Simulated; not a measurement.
# As2Cs2H4O8, PBE: a self-consistent calculation at fixed positions

Program: an electronic-structure code (development build), plane waves with its own PAW datasets. The cell is strained, with displaced atoms. It was generated, and needn't be a real material.

## Input

Lengths are in Å, energies in eV and positions fractional. Keys for the starting density, mixing and convergence are left out.

```yaml
crystal:
  lattice:
    - [0.132402, 5.681441, 4.142612]
    - [0.084186, -5.553572, 3.962213]
    - [5.638964, -0.03893, -3.893948]
  atoms:
    - { symbol: As, position: [0.006179, 0.997564, 0.997097] }
    - { symbol: As, position: [0.755264, 0.275625, 0.504383] }
    - { symbol: Cs, position: [0.503859, 0.489076, 0.006192] }
    - { symbol: Cs, position: [0.22775, 0.736346, 0.506392] }
    - { symbol: H, position: [0.009602, 0.657509, 0.906773] }
    - { symbol: H, position: [0.735403, 0.098066, 0.078543] }
    - { symbol: H, position: [0.835866, 0.972532, 0.566456] }
    - { symbol: H, position: [0.392617, 0.261361, 0.419622] }
    - { symbol: O, position: [0.228834, 0.288798, 0.233682] }
    - { symbol: O, position: [0.023287, 0.965241, 0.753186] }
    - { symbol: O, position: [0.708059, 0.287132, 0.242313] }
    - { symbol: O, position: [0.034863, 0.470691, 0.750342] }
    - { symbol: O, position: [0.017524, 0.784085, 0.030722] }
    - { symbol: O, position: [0.729483, 0.957407, 0.931884] }
    - { symbol: O, position: [0.716939, 0.979323, 0.440575] }
    - { symbol: O, position: [0.523402, 0.256962, 0.551927] }
kpoints:
  mp_grid: { grid: [3, 3, 3], shift: [0.5, 0.0, 0.0] }
magnetization:
  spin_polarized: false
scf:
  occupations: { method: fermi_dirac }
  lower_state_search: "off"
hamiltonian:
  pseudopotentials: { kind: paw }
  xc: pbe
basis:
  ecutwfc: 420
```

## Result

- Free energy: -25657.1646 eV per cell, -1603.5728 eV per atom (its zero depends on the PAW datasets)
- Energy extrapolated to zero smearing: -25657.1646 eV per cell
- Valence electrons: 100
- k-points at the start of the run: 14
- Spin: not polarised

Electrons near each atom are the smooth valence density's integral over a sphere (radii in Å: As 1.40, Cs 1.40, H 0.66, O 0.95). The spheres may overlap, only waves up to 11 Å⁻¹ are summed, and the values aren't ionic charges.

| Atom | Electrons |
|---|---|
| As 1 | 16.79 |
| As 2 | 15.66 |
| Cs 3 | 6.70 |
| Cs 4 | 6.70 |
| H 5 | 1.07 |
| H 6 | 0.75 |
| H 7 | 0.96 |
| H 8 | 0.83 |
| O 9 | 5.61 |
| O 10 | 5.79 |
| O 11 | 5.68 |
| O 12 | 5.63 |
| O 13 | 6.13 |
| O 14 | 5.79 |
| O 15 | 5.82 |
| O 16 | 5.84 |

Long-wave Fourier components of the smooth valence density, as its integral over the cell times exp(-iG·r), in electrons:

| h k l | d, Å | Re | Im |
|---|---|---|---|
| 1 0 0 | 5.891 | 16.9 | 16.2 |
| 0 0 1 | 5.741 | 1.00 | 1.66 |
| 0 1 0 | 5.733 | 14.1 | -15.7 |
| 1 0 -1 | 5.646 | 16.1 | -18.8 |
| 1 -1 0 | 5.615 | 0.90 | -3.58 |
| 0 1 -1 | 5.545 | 19.2 | 14.5 |
| 1 1 -1 | 4.046 | 1.45 | 0.58 |
| 1 -1 1 | 4.029 | 33.0 | -0.15 |
| 1 -1 -1 | 4.000 | 33.2 | 0.76 |
| 1 1 0 | 3.395 | 26.9 | 20.2 |
| 1 0 1 | 3.392 | 17.0 | 0.65 |
| 0 1 1 | 3.352 | 1.31 | 18.4 |
| 2 0 -1 | 3.333 | 27.5 | -19.1 |
| 2 -1 0 | 3.322 | 3.19 | -16.2 |

This state isn't known to be the ground state.
